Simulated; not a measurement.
# Mg4La2, PBE: a self-consistent calculation at fixed positions

Program: an electronic-structure code (development build), plane waves with its own PAW datasets. The cell is a known structure type with other elements put in, then strained and with its atoms displaced. It was generated, and needn't be a real material.

## Input

Lengths are in Å, energies in eV and positions fractional. Keys for the starting density, mixing and convergence are left out.

```yaml
crystal:
  lattice:
    - [-0.008742, 4.147357, 4.239898]
    - [4.128209, 0.049722, 4.181435]
    - [4.215645, 4.17633, -0.037714]
  atoms:
    - { symbol: Mg, position: [0.633238, 0.659445, 0.576743] }
    - { symbol: Mg, position: [0.096543, 0.680603, 0.627624] }
    - { symbol: Mg, position: [0.549256, 0.724232, 0.128654] }
    - { symbol: Mg, position: [0.638225, 0.120348, 0.652106] }
    - { symbol: La, position: [0.036144, 0.99932, 0.039193] }
    - { symbol: La, position: [0.304742, 0.227021, 0.223003] }
kpoints:
  mp_grid: { grid: [4, 4, 4], shift: [0.0, 0.5, 0.5] }
magnetization:
  spin_polarized: false
scf:
  occupations: { method: fermi_dirac }
  lower_state_search: "off"
hamiltonian:
  pseudopotentials: { kind: paw }
  xc: pbe
basis:
  ecutwfc: 420
```

## Result

- Free energy: -20194.0279 eV per cell, -3365.6713 eV per atom (its zero depends on the PAW datasets)
- Energy extrapolated to zero smearing: -20193.9498 eV per cell
- Valence electrons: 62
- k-points at the start of the run: 32
- Spin: not polarised

Electrons near each atom are the smooth valence density's integral over a sphere (radii in Å: Mg 1.40, La 1.40). The spheres may overlap, only waves up to 11 Å⁻¹ are summed, and the values aren't ionic charges.

| Atom | Electrons |
|---|---|
| Mg 1 | 9.06 |
| Mg 2 | 9.08 |
| Mg 3 | 9.26 |
| Mg 4 | 9.11 |
| La 5 | 8.35 |
| La 6 | 8.36 |

Long-wave Fourier components of the smooth valence density, as its integral over the cell times exp(-iG·r), in electrons:

| h k l | d, Å | Re | Im |
|---|---|---|---|
| 0 0 1 | 4.886 | -4.29 | 1.95 |
| 1 0 0 | 4.840 | -7.79 | 2.17 |
| 1 1 1 | 4.829 | -8.85 | -4.10 |
| 0 1 0 | 4.752 | 4.84 | 10.5 |
| 1 1 0 | 4.229 | -1.59 | 0.09 |
| 0 1 1 | 4.175 | 4.03 | -4.65 |
| 1 0 1 | 4.136 | -5.53 | -2.19 |
| 1 0 -1 | 3.006 | 7.91 | -8.50 |
| 1 1 2 | 2.967 | 6.56 | -7.09 |
| 2 1 1 | 2.965 | 5.88 | -3.66 |
| 0 1 -1 | 2.949 | 7.53 | -2.37 |
| 1 2 1 | 2.937 | 4.26 | -7.28 |
| 1 -1 0 | 2.911 | 3.98 | 2.06 |
| 1 1 -1 | 2.559 | 13.5 | -10.8 |

This state isn't known to be the ground state.
